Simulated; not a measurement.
# NbO6Sr2Er, PBE: a self-consistent calculation at fixed positions

Program: an electronic-structure code (development build), plane waves with its own PAW datasets. The cell is a known structure type with other elements put in, at an estimated volume. It was generated, and needn't be a real material.

## Input

Lengths are in Å, energies in eV and positions fractional. Keys for the starting density, mixing and convergence are left out.

```yaml
crystal:
  lattice:
    - [0.0, 4.055929, 4.055929]
    - [4.055929, 0.0, 4.055929]
    - [4.055929, 4.055929, 0.0]
  atoms:
    - { symbol: Nb, position: [0.0, 0.0, 0.0] }
    - { symbol: O, position: [0.75, 0.25, 0.25] }
    - { symbol: O, position: [0.25, 0.75, 0.25] }
    - { symbol: O, position: [0.25, 0.75, 0.75] }
    - { symbol: O, position: [0.75, 0.25, 0.75] }
    - { symbol: O, position: [0.25, 0.25, 0.75] }
    - { symbol: O, position: [0.75, 0.75, 0.25] }
    - { symbol: Sr, position: [0.25, 0.25, 0.25] }
    - { symbol: Sr, position: [0.75, 0.75, 0.75] }
    - { symbol: Er, position: [0.5, 0.5, 0.5] }
kpoints:
  mp_grid: { grid: [4, 4, 4], shift: [0.0, 0.0, 0.0] }
magnetization:
  spin_polarized: false
scf:
  occupations: { method: fermi_dirac }
  lower_state_search: "off"
hamiltonian:
  pseudopotentials: { kind: paw }
  xc: pbe
basis:
  ecutwfc: 420
```

## Result

- Free energy: -27143.9483 eV per cell, -2714.3948 eV per atom (its zero depends on the PAW datasets)
- Energy extrapolated to zero smearing: -27143.6468 eV per cell
- Valence electrons: 91
- k-points at the start of the run: 8
- Spin: not polarised

Electrons near each atom are the smooth valence density's integral over a sphere (radii in Å: Nb 1.40, O 0.95, Sr 1.40, Er 1.40). The spheres may overlap, only waves up to 11 Å⁻¹ are summed, and the values aren't ionic charges.

| Atom | Electrons |
|---|---|
| Nb 1 | 11.87 |
| O 2 | 5.76 |
| O 3 | 5.76 |
| O 4 | 5.76 |
| O 5 | 5.76 |
| O 6 | 5.76 |
| O 7 | 5.76 |
| Sr 8 | 8.00 |
| Sr 9 | 8.00 |
| Er 10 | 21.12 |

Long-wave Fourier components of the smooth valence density, as the integral over the cell of the density times exp(-iG·r), in electrons:

| h k l | d, Å | Re | Im |
|---|---|---|---|
| 0 0 1 | 4.683 | -8.61 | 0.00 |
| 0 1 0 | 4.683 | -8.61 | 0.00 |
| 1 0 0 | 4.683 | -8.61 | 0.00 |
| 1 1 1 | 4.683 | -8.61 | 0.00 |
| 0 1 1 | 4.056 | 23.8 | 0.00 |
| 1 0 1 | 4.056 | 23.8 | 0.00 |
| 1 1 0 | 4.056 | 23.8 | 0.00 |
| 0 1 -1 | 2.868 | 20.4 | 0.00 |
| 1 0 -1 | 2.868 | 20.4 | 0.00 |
| 1 1 2 | 2.868 | 20.4 | 0.00 |
| 1 2 1 | 2.868 | 20.4 | 0.00 |
| 1 -1 0 | 2.868 | 20.4 | 0.00 |
| 2 1 1 | 2.868 | 20.4 | 0.00 |
| 0 1 2 | 2.446 | -7.30 | 0.00 |

This state isn't known to be the ground state. Spin polarisation was switched off, and a magnetic state may lie much lower.
